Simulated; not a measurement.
# SnLiPd2, r2SCAN: a self-consistent calculation at fixed positions

Program: an electronic-structure code (development build), plane waves with its own PAW datasets. The cell is a known structure type with other elements put in, at an estimated volume. It was generated, and needn't be a real material.

## Input

Lengths are in Å, energies in eV and positions fractional. Keys for the starting density, mixing and convergence are left out.

```yaml
crystal:
  lattice:
    - [0.0, 3.123338, 3.123338]
    - [3.123338, 0.0, 3.123338]
    - [3.123338, 3.123338, 0.0]
  atoms:
    - { symbol: Sn, position: [0.0, 0.0, 0.0] }
    - { symbol: Li, position: [0.5, 0.5, 0.5] }
    - { symbol: Pd, position: [0.25, 0.25, 0.25] }
    - { symbol: Pd, position: [0.75, 0.75, 0.75] }
kpoints:
  mp_grid: { grid: [5, 5, 5], shift: [0.0, 0.0, 0.0] }
magnetization:
  spin_polarized: false
scf:
  occupations: { method: fermi_dirac, width: 0.0842 }
  lower_state_search: "off"
hamiltonian:
  pseudopotentials: { kind: paw }
  xc: r2scan
basis:
  ecutwfc: 500
```

## Result

- Free energy: -20217.8534 eV per cell, -5054.4633 eV per atom (its zero depends on the PAW datasets)
- Energy extrapolated to zero smearing: -20217.8338 eV per cell
- Valence electrons: 53
- k-points at the start of the run: 10
- Spin: not polarised

Electrons near each atom are the smooth valence density's integral over a sphere (radii in Å: Sn 1.40, Li 1.40, Pd 1.40). The spheres may overlap, only waves up to 11 Å⁻¹ are summed, and the values aren't ionic charges.

| Atom | Electrons |
|---|---|
| Sn 1 | 12.48 |
| Li 2 | 3.03 |
| Pd 3 | 17.40 |
| Pd 4 | 17.40 |

Long-wave Fourier components of the smooth valence density, as its integral over the cell times exp(-iG·r), in electrons:

| h k l | d, Å | Re | Im |
|---|---|---|---|
| 0 0 1 | 3.607 | 7.29 | 0.00 |
| 0 1 0 | 3.607 | 7.29 | 0.00 |
| 1 0 0 | 3.607 | 7.29 | 0.00 |
| 1 1 1 | 3.607 | 7.29 | 0.00 |
| 0 1 1 | 3.123 | -13.8 | 0.00 |
| 1 0 1 | 3.123 | -13.8 | 0.00 |
| 1 1 0 | 3.123 | -13.8 | 0.00 |
| 0 1 -1 | 2.208 | 24.5 | 0.00 |
| 1 0 -1 | 2.208 | 24.5 | 0.00 |
| 1 1 2 | 2.208 | 24.5 | 0.00 |
| 1 2 1 | 2.208 | 24.5 | 0.00 |
| 1 -1 0 | 2.208 | 24.5 | 0.00 |
| 2 1 1 | 2.208 | 24.5 | 0.00 |
| 1 1 -1 | 1.883 | 3.35 | 0.00 |

This state isn't known to be the ground state.
